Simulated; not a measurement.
# EuKS2, r2SCAN: a self-consistent calculation at fixed positions

Program: an electronic-structure code (development build), plane waves with its own PAW datasets. The cell matches entry 2105800 of the Crystallography Open Database, at 1.041 times its volume per atom.

## Input

Lengths are in Å, energies in eV and positions fractional. Keys for the starting density, mixing and convergence are left out.

```yaml
crystal:
  lattice:
    - [4.153443, 0.0, 0.0]
    - [-2.076722, 3.596989, 0.0]
    - [-2.076722, 1.198996, 7.371959]
  atoms:
    - { symbol: Eu, position: [0.5, 0.5, 0.5] }
    - { symbol: K, position: [0.0, 0.0, 0.0] }
    - { symbol: S, position: [0.23536, 0.76464, 0.70608] }
    - { symbol: S, position: [0.76464, 0.23536, 0.29392] }
kpoints:
  mp_grid: { grid: [5, 5, 3], shift: [0.0, 0.0, 0.5] }
magnetization:
  spin_polarized: false
scf:
  occupations: { method: fermi_dirac }
  lower_state_search: standard
hamiltonian:
  pseudopotentials: { kind: paw }
  xc: r2scan
basis:
  ecutwfc: 500
```

## Result

- Free energy: -12135.2545 eV per cell, -3033.8136 eV per atom (its zero depends on the PAW datasets)
- Energy extrapolated to zero smearing: -12135.2515 eV per cell
- Valence electrons: 38
- k-points at the start of the run: 24
- Spin: not polarised

Electrons near each atom are the smooth valence density's integral over a sphere (radii in Å: Eu 1.40, K 1.40, S 1.32). The spheres may overlap, only waves up to 11 Å⁻¹ are summed, and the values aren't ionic charges.

| Atom | Electrons |
|---|---|
| Eu 1 | 14.60 |
| K 2 | 7.84 |
| S 3 | 5.36 |
| S 4 | 5.36 |

Long-wave Fourier components of the smooth valence density, as its integral over the cell times exp(-iG·r), in electrons:

| h k l | d, Å | Re | Im |
|---|---|---|---|
| 0 0 1 | 7.372 | -10.0 | 0.00 |
| 0 0 2 | 3.686 | 10.9 | 0.00 |
| 0 1 0 | 3.550 | -4.45 | 0.00 |
| 1 0 0 | 3.550 | -4.45 | 0.00 |
| 1 -1 -1 | 3.550 | -4.45 | 0.00 |
| 0 1 1 | 3.421 | 9.75 | 0.00 |
| 1 -1 0 | 3.421 | 9.75 | 0.00 |
| 1 0 -1 | 3.421 | 9.75 | 0.00 |
| 0 1 -1 | 3.015 | 19.8 | 0.00 |
| 1 0 1 | 3.015 | 19.8 | 0.00 |
| 1 -1 -2 | 3.015 | 19.8 | 0.00 |
| 0 1 2 | 2.791 | -2.14 | 0.00 |
| 1 0 -2 | 2.791 | -2.14 | 0.00 |
| 1 -1 1 | 2.791 | -2.14 | 0.00 |

This state isn't known to be the ground state.
